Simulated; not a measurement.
# TiSrLi2Se4, r2SCAN +U: a self-consistent calculation at fixed positions

Program: an electronic-structure code (development build), plane waves with its own PAW datasets. The cell is a known structure type with other elements put in, at an estimated volume. It was generated, and needn't be a real material.

## Input

Lengths are in Å, energies in eV and positions fractional. Keys for the starting density, mixing and convergence are left out.

```yaml
crystal:
  lattice:
    - [-3.366471, 3.366471, 4.002961]
    - [3.366471, -3.366471, 4.002961]
    - [3.366471, 3.366471, -4.002961]
  atoms:
    - { symbol: Ti, position: [0.0, 0.0, 0.0] }
    - { symbol: Sr, position: [0.5, 0.5, 0.0] }
    - { symbol: Li, position: [0.25, 0.75, 0.5] }
    - { symbol: Li, position: [0.75, 0.25, 0.5] }
    - { symbol: Se, position: [0.03526, 0.03526, 0.4132] }
    - { symbol: Se, position: [0.96474, 0.37794, 0.0] }
    - { symbol: Se, position: [0.62206, 0.62206, 0.5868] }
    - { symbol: Se, position: [0.37794, 0.96474, 0.0] }
kpoints:
  mp_grid: { grid: [4, 4, 4], shift: [0.0, 0.0, 0.0] }
magnetization:
  spin_polarized: true
scf:
  occupations: { method: fermi_dirac }
hamiltonian:
  pseudopotentials: { kind: paw }
  xc: r2scan
  hubbard:
    projectors: all-electron-ortho-atomic
    sites: [{ species: Ti, l: d, u_eff: 6.84 }]
    double_counting: amf
basis:
  ecutwfc: 500
```

## Result

- Free energy: -28394.9043 eV per cell, -3549.3630 eV per atom (its zero depends on the PAW datasets)
- Energy extrapolated to zero smearing: -28394.9042 eV per cell
- Valence electrons: 92
- k-points at the start of the run: 13
- Spin: collinear, with every site's spin moment under 0.01 μB

Electrons near each atom are the smooth valence density's integral over a sphere (radii in Å: Ti 1.40, Sr 1.40, Li 1.40, Se 1.40). The spheres may overlap, only waves up to 11 Å⁻¹ are summed, and the values aren't ionic charges.

| Atom | Electrons |
|---|---|
| Ti 1 | 11.01 |
| Sr 2 | 8.01 |
| Li 3 | 2.88 |
| Li 4 | 2.88 |
| Se 5 | 15.21 |
| Se 6 | 15.21 |
| Se 7 | 15.21 |
| Se 8 | 15.21 |

Eigenvalues of the Hubbard occupation matrices (spin up; spin down):

- Ti 1 3d: 0.11 0.12 0.35 0.35 0.39; 0.11 0.12 0.35 0.35 0.39

Long-wave Fourier components of the smooth valence density, as its integral over the cell times exp(-iG·r), in electrons:

| h k l | d, Å | Re | Im |
|---|---|---|---|
| 0 1 0 | 5.153 | 9.65 | 0.00 |
| 0 1 -1 | 5.153 | 9.65 | 0.00 |
| 1 0 0 | 5.153 | 9.65 | 0.00 |
| 1 0 -1 | 5.153 | 9.65 | 0.00 |
| 0 0 1 | 4.761 | 15.7 | 0.00 |
| 1 -1 0 | 4.761 | 15.7 | 0.00 |
| 1 1 -1 | 4.003 | -17.6 | 0.00 |
| 1 -1 1 | 3.366 | -23.3 | 0.00 |
| 1 -1 -1 | 3.366 | -23.3 | 0.00 |
| 0 2 -1 | 3.064 | 14.0 | 34.5 |
| 1 1 0 | 3.064 | 14.0 | -34.5 |
| 1 1 -2 | 3.064 | 14.0 | -34.5 |
| 2 0 -1 | 3.064 | 14.0 | 34.5 |
| 0 1 1 | 2.818 | -2.01 | -18.5 |

This state isn't known to be the ground state.
